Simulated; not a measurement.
# Ba2YbWO6, PBE: a self-consistent calculation at fixed positions

Program: an electronic-structure code (development build), plane waves with its own PAW datasets. The cell is a known structure type with other elements put in, then strained and with its atoms displaced. It was generated, and needn't be a real material.

## Input

Lengths are in Å, energies in eV and positions fractional. Keys for the starting density, mixing and convergence are left out.

```yaml
crystal:
  lattice:
    - [-0.040672, 4.119299, 4.289925]
    - [4.04212, -0.064227, 4.31348]
    - [3.975447, 4.07618, 0.002446]
  atoms:
    - { symbol: Ba, position: [0.26193, 0.250163, 0.257439] }
    - { symbol: Ba, position: [0.736079, 0.760665, 0.755699] }
    - { symbol: Yb, position: [0.497309, 0.510036, 0.501161] }
    - { symbol: W, position: [0.995653, 0.009795, 0.012444] }
    - { symbol: O, position: [0.754852, 0.241563, 0.234127] }
    - { symbol: O, position: [0.235553, 0.759781, 0.250799] }
    - { symbol: O, position: [0.239373, 0.751208, 0.756547] }
    - { symbol: O, position: [0.742326, 0.264061, 0.73827] }
    - { symbol: O, position: [0.255266, 0.255193, 0.748055] }
    - { symbol: O, position: [0.762765, 0.753018, 0.234016] }
kpoints:
  mp_grid: { grid: [4, 4, 4], shift: [0.0, 0.5, 0.5] }
magnetization:
  spin_polarized: false
scf:
  occupations: { method: fermi_dirac }
  lower_state_search: "off"
hamiltonian:
  pseudopotentials: { kind: paw }
  xc: pbe
basis:
  ecutwfc: 420
```

## Result

- Free energy: -39494.7264 eV per cell, -3949.4726 eV per atom (its zero depends on the PAW datasets)
- Energy extrapolated to zero smearing: -39494.6486 eV per cell
- Valence electrons: 94
- k-points at the start of the run: 32
- Spin: not polarised

Electrons near each atom are the smooth valence density's integral over a sphere (radii in Å: Ba 1.40, Yb 1.40, W 1.40, O 0.95). The spheres may overlap, only waves up to 11 Å⁻¹ are summed, and the values aren't ionic charges.

| Atom | Electrons |
|---|---|
| Ba 1 | 7.39 |
| Ba 2 | 7.39 |
| Yb 3 | 22.88 |
| W 4 | 12.82 |
| O 5 | 5.80 |
| O 6 | 5.73 |
| O 7 | 5.74 |
| O 8 | 5.71 |
| O 9 | 5.67 |
| O 10 | 5.67 |

Long-wave Fourier components of the smooth valence density, as its integral over the cell times exp(-iG·r), in electrons:

| h k l | d, Å | Re | Im |
|---|---|---|---|
| 0 1 0 | 4.851 | -9.29 | 0.67 |
| 1 0 0 | 4.816 | -9.83 | -0.09 |
| 1 1 1 | 4.749 | -8.99 | 0.03 |
| 0 0 1 | 4.745 | -9.12 | -0.50 |
| 1 1 0 | 4.300 | 28.4 | 0.35 |
| 1 0 1 | 4.129 | 28.3 | -0.51 |
| 0 1 1 | 4.028 | 28.1 | -2.47 |
| 0 1 -1 | 2.986 | 21.3 | 0.93 |
| 2 1 1 | 2.971 | 21.0 | -0.96 |
| 1 2 1 | 2.949 | 20.8 | -4.58 |
| 1 0 -1 | 2.931 | 20.9 | 2.85 |
| 1 -1 0 | 2.922 | 20.7 | 0.65 |
| 1 1 2 | 2.846 | 20.0 | -4.08 |
| 1 2 0 | 2.582 | -9.16 | 1.10 |

This state isn't known to be the ground state.
